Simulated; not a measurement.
# TmB6, a composed functional: a self-consistent calculation at fixed positions

Program: an electronic-structure code (development build), plane waves with its own PAW datasets. The cell is a crystal's, with a point defect. It was generated, and needn't be a real material.

## Input

Lengths are in Å, energies in eV and positions fractional. Keys for the starting density, mixing and convergence are left out.

```yaml
crystal:
  lattice:
    - [4.09264, -0.000324, -0.000248]
    - [-0.000324, 4.092462, -0.000312]
    - [-0.000248, -0.000312, 4.093421]
  atoms:
    - { symbol: Tm, position: [0.994553, 0.985818, 0.012964] }
    - { symbol: B, position: [0.517717, 0.494108, 0.188675] }
    - { symbol: B, position: [0.520264, 0.50245, 0.808157] }
    - { symbol: B, position: [0.209067, 0.49825, 0.519599] }
    - { symbol: B, position: [0.794844, 0.505665, 0.507193] }
    - { symbol: B, position: [0.505458, 0.203616, 0.508319] }
    - { symbol: B, position: [0.511538, 0.776329, 0.483436] }
kpoints:
  mp_grid: { grid: [5, 5, 5], shift: [0.0, 0.0, 0.0] }
magnetization:
  spin_polarized: false
scf:
  occupations: { method: cold, width: 0.0639 }
  lower_state_search: standard
hamiltonian:
  pseudopotentials: { kind: paw }
  xc: { exchange: r2scan, correlation: pbesol }
basis:
  ecutwfc: 500
```

## Result

- Free energy: -13879.6897 eV per cell, -1982.8128 eV per atom (its zero depends on the PAW datasets)
- Energy extrapolated to zero smearing: -13879.6963 eV per cell
- Valence electrons: 41
- k-points at the start of the run: 63
- Spin: not polarised

Electrons near each atom are the smooth valence density's integral over a sphere (radii in Å: Tm 1.40, B 1.15). The spheres may overlap, only waves up to 11 Å⁻¹ are summed, and the values aren't ionic charges.

| Atom | Electrons |
|---|---|
| Tm 1 | 20.79 |
| B 2 | 3.74 |
| B 3 | 3.84 |
| B 4 | 3.61 |
| B 5 | 3.86 |
| B 6 | 3.60 |
| B 7 | 3.82 |

Long-wave Fourier components of the smooth valence density, as its integral over the cell times exp(-iG·r), in electrons:

| h k l | d, Å | Re | Im |
|---|---|---|---|
| 0 0 1 | 4.093 | 11.5 | -1.24 |
| 1 0 0 | 4.093 | 11.2 | 1.34 |
| 0 1 0 | 4.093 | 11.0 | 1.71 |
| 1 0 -1 | 2.894 | 16.3 | 1.63 |
| 0 1 -1 | 2.894 | 16.2 | 2.81 |
| 1 -1 0 | 2.894 | 16.9 | -1.15 |
| 1 0 1 | 2.894 | 16.5 | -0.63 |
| 0 1 1 | 2.894 | 16.7 | -0.25 |
| 1 1 0 | 2.894 | 16.6 | 1.58 |
| 1 -1 1 | 2.363 | 15.1 | -1.99 |
| 1 -1 -1 | 2.363 | 15.1 | 0.25 |
| 1 1 -1 | 2.363 | 15.2 | 2.73 |
| 1 1 1 | 2.363 | 15.1 | 0.50 |
| 0 0 2 | 2.047 | 13.3 | -2.10 |

This state isn't known to be the ground state.
